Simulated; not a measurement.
# Cu2Sc2O4, PBE +U: a self-consistent calculation at fixed positions

Program: an electronic-structure code (development build), plane waves with its own PAW datasets. The cell matches entry 4000157 of the Crystallography Open Database, at 1.003 times its volume per atom.

## Input

Lengths are in Å, energies in eV and positions fractional. Keys for the starting density, mixing and convergence are left out.

```yaml
crystal:
  lattice:
    - [3.21940235, 0.0, 0.0]
    - [-1.60970117, 2.78808671, 0.0]
    - [0.0, 0.0, 11.42000477]
  atoms:
    - { symbol: Cu, position: [0.3333, 0.6667, 0.25] }
    - { symbol: Cu, position: [0.6666, 0.3333, 0.75] }
    - { symbol: Sc, position: [0.0, 0.0, 0.0] }
    - { symbol: Sc, position: [0.0, 0.0, 0.5] }
    - { symbol: O, position: [0.3333, 0.6667, 0.08941] }
    - { symbol: O, position: [0.6666, 0.3333, 0.58941] }
    - { symbol: O, position: [0.3333, 0.6667, 0.41059] }
    - { symbol: O, position: [0.6667, 0.3334, 0.91059] }
kpoints:
  mp_grid: { grid: [6, 6, 2], shift: [0.0, 0.0, 0.0] }
magnetization:
  spin_polarized: true
scf:
  occupations: { method: gaussian, width: 0.032 }
hamiltonian:
  pseudopotentials: { kind: paw }
  xc: pbe
  hubbard: { projectors: atomic, sites: [{ species: Cu, l: d, u_eff: 6.93 }] }
basis:
  ecutwfc: 420
```

## Result

- Free energy: -19799.4916 eV per cell, -2474.9365 eV per atom (its zero depends on the PAW datasets)
- Energy extrapolated to zero smearing: -19799.4916 eV per cell
- Valence electrons: 84
- k-points at the start of the run: 40
- Spin: collinear, with every site's spin moment under 0.01 μB

Electrons near each atom are the smooth valence density's integral over a sphere (radii in Å: Cu 1.40, Sc 1.40, O 0.95). The spheres may overlap, only waves up to 11 Å⁻¹ are summed, and the values aren't ionic charges.

| Atom | Electrons |
|---|---|
| Cu 1 | 19.02 |
| Cu 2 | 19.02 |
| Sc 3 | 9.96 |
| Sc 4 | 9.96 |
| O 5 | 5.78 |
| O 6 | 5.77 |
| O 7 | 5.77 |
| O 8 | 5.78 |

Long-wave Fourier components of the smooth valence density, as its integral over the cell times exp(-iG·r), in electrons:

| h k l | d, Å | Re | Im |
|---|---|---|---|
| 0 0 2 | 5.710 | -7.12 | 0.00 |
| 0 0 4 | 2.855 | 29.8 | 0.00 |
| 0 1 0 | 2.788 | -10.9 | 0.00 |
| 1 0 0 | 2.788 | -10.9 | -0.01 |
| 1 -1 0 | 2.788 | -10.9 | -0.01 |
| 0 1 1 | 2.708 | 31.7 | 0.00 |
| 0 1 -1 | 2.708 | -31.8 | 0.00 |
| 1 0 1 | 2.708 | -31.7 | -0.01 |
| 1 0 -1 | 2.708 | 31.7 | 0.01 |
| 1 -1 1 | 2.708 | 31.7 | 0.01 |
| 1 -1 -1 | 2.708 | -31.7 | -0.01 |
| 0 1 2 | 2.505 | 20.6 | 0.00 |
| 0 1 -2 | 2.505 | 20.6 | 0.00 |
| 1 0 2 | 2.505 | 20.6 | 0.01 |

This state isn't known to be the ground state.
